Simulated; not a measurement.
# Mn2S4K4, r2SCAN: a self-consistent calculation at fixed positions

Program: an electronic-structure code (development build), plane waves with its own PAW datasets. The cell is disordered. It was generated, and needn't be a real material.

## Input

Lengths are in Å, energies in eV and positions fractional. Keys for the starting density, mixing and convergence are left out.

```yaml
crystal:
  lattice:
    - [7.462106, -0.001155, 0.087269]
    - [0.738829, 6.0782, 0.807738]
    - [-0.832322, 0.545522, 6.392048]
  atoms:
    - { symbol: Mn, position: [0.743739, 0.346039, 0.839332] }
    - { symbol: Mn, position: [0.765288, 0.767268, 0.955824] }
    - { symbol: S, position: [0.284337, 0.573185, 0.779492] }
    - { symbol: S, position: [0.022445, 0.453333, 0.594914] }
    - { symbol: S, position: [0.612213, 0.821134, 0.453682] }
    - { symbol: S, position: [0.302713, 0.752536, 0.412796] }
    - { symbol: K, position: [0.974115, 0.961263, 0.567008] }
    - { symbol: K, position: [0.5731, 0.369417, 0.350478] }
    - { symbol: K, position: [0.099226, 0.385195, 0.159552] }
    - { symbol: K, position: [0.37765, 0.068835, 0.869002] }
kpoints:
  mp_grid: { grid: [3, 3, 3], shift: [0.0, 0.0, 0.5] }
magnetization:
  spin_polarized: false
scf:
  occupations: { method: cold, width: 0.0532 }
  lower_state_search: "off"
hamiltonian:
  pseudopotentials: { kind: paw }
  xc: r2scan
basis:
  ecutwfc: 500
```

## Result

- Free energy: -17593.6668 eV per cell, -1759.3667 eV per atom (its zero depends on the PAW datasets)
- Energy extrapolated to zero smearing: -17593.6661 eV per cell
- Valence electrons: 90
- k-points at the start of the run: 14
- Spin: not polarised

Electrons near each atom are the smooth valence density's integral over a sphere (radii in Å: Mn 1.40, S 1.32, K 1.40). The spheres may overlap, only waves up to 11 Å⁻¹ are summed, and the values aren't ionic charges.

| Atom | Electrons |
|---|---|
| Mn 1 | 13.86 |
| Mn 2 | 13.82 |
| S 3 | 5.18 |
| S 4 | 5.18 |
| S 5 | 5.11 |
| S 6 | 5.14 |
| K 7 | 7.89 |
| K 8 | 7.86 |
| K 9 | 7.88 |
| K 10 | 7.85 |

Long-wave Fourier components of the smooth valence density, as its integral over the cell times exp(-iG·r), in electrons:

| h k l | d, Å | Re | Im |
|---|---|---|---|
| 1 0 0 | 7.330 | 0.66 | 15.2 |
| 0 0 1 | 6.276 | 5.93 | 15.2 |
| 0 1 0 | 5.989 | -9.88 | 0.84 |
| 1 0 -1 | 5.150 | 7.62 | 8.80 |
| 1 1 0 | 5.015 | -3.82 | -2.63 |
| 0 1 1 | 4.886 | -2.26 | 0.30 |
| 1 0 1 | 4.459 | -10.1 | 13.7 |
| 1 -1 0 | 4.334 | -0.58 | -2.75 |
| 1 1 1 | 4.081 | -15.1 | 0.49 |
| 1 -1 -1 | 4.051 | -5.78 | -0.12 |
| 0 1 -1 | 3.932 | -4.58 | -4.29 |
| 1 1 -1 | 3.773 | -20.1 | -5.83 |
| 2 0 0 | 3.665 | -13.6 | -2.18 |
| 2 0 -1 | 3.385 | -10.2 | 20.1 |

This state isn't known to be the ground state.
